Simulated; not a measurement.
# CeAs, r2SCAN +U with spin-orbit coupling: a self-consistent calculation at fixed positions

Program: an electronic-structure code (development build), plane waves with its own PAW datasets. The cell is a known structure type with other elements put in, then strained and with its atoms displaced. It was generated, and needn't be a real material.

## Input

Lengths are in Å, energies in eV and positions fractional. Keys for the starting density, mixing and convergence are left out.

```yaml
crystal:
  lattice:
    - [0.09014, 2.855155, 2.988606]
    - [3.037361, 0.057494, 3.021253]
    - [3.175541, 3.025981, -0.080686]
  atoms:
    - { symbol: Ce, position: [0.995947, 0.024829, 0.044779] }
    - { symbol: As, position: [0.401658, 0.454241, 0.61344] }
kpoints:
  mp_grid: { grid: [5, 5, 5], shift: [0.5, 0.5, 0.0] }
magnetization:
  noncollinear: true
  spin_orbit: true
scf:
  occupations: { method: fermi_dirac }
hamiltonian:
  pseudopotentials: { kind: paw_fr }
  xc: r2scan
  hubbard:
    projectors: all-electron-ortho-atomic
    sites: [{ species: Ce, l: f, u_eff: 2.6 }]
basis:
  ecutwfc: 500
```

## Result

- Free energy: -11438.1749 eV per cell, -5719.0875 eV per atom (its zero depends on the PAW datasets)
- Energy extrapolated to zero smearing: -11438.1101 eV per cell
- Valence electrons: 27
- k-points at the start of the run: 63
- Spin: spinor wavefunctions, with every site's spin moment under 0.01 μB

Electrons near each atom are the smooth valence density's integral over a sphere (radii in Å: Ce 1.40, As 1.40). The spheres may overlap, only waves up to 11 Å⁻¹ are summed, and the values aren't ionic charges.

| Atom | Electrons |
|---|---|
| Ce 1 | 9.34 |
| As 2 | 14.38 |

Eigenvalues of the Hubbard occupation matrices (spin and orbital together):

- Ce 1 4f: 0.01 0.01 0.01 0.01 0.01 0.01 0.01 0.01 0.02 0.02 0.03 0.03 0.39 0.39

Long-wave Fourier components of the smooth valence density, as the integral over the cell of the density times exp(-iG·r), in electrons:

| h k l | d, Å | Re | Im |
|---|---|---|---|
| 0 0 1 | 3.620 | -2.89 | 5.81 |
| 1 1 1 | 3.493 | -5.75 | -4.44 |
| 0 1 0 | 3.403 | -5.12 | -4.00 |
| 1 0 0 | 3.350 | -3.49 | -6.20 |
| 0 1 1 | 3.054 | 13.6 | -6.23 |
| 1 1 0 | 3.043 | 10.8 | 7.48 |
| 1 0 1 | 2.904 | 14.0 | -2.02 |
| 1 1 2 | 2.189 | 8.42 | -5.25 |
| 1 0 -1 | 2.171 | 3.78 | 8.10 |
| 1 2 1 | 2.141 | 8.40 | 2.46 |
| 0 1 -1 | 2.141 | 6.02 | 6.61 |
| 2 1 1 | 2.063 | 6.58 | 4.67 |
| 1 -1 0 | 2.029 | 8.42 | 2.64 |
| 0 1 2 | 1.887 | -1.91 | 5.32 |

A later search on this cell and these settings reached a state 462 meV per atom lower, so the state above isn't the ground state. An open f shell has many self-consistent states, and a run often ends in a higher one.
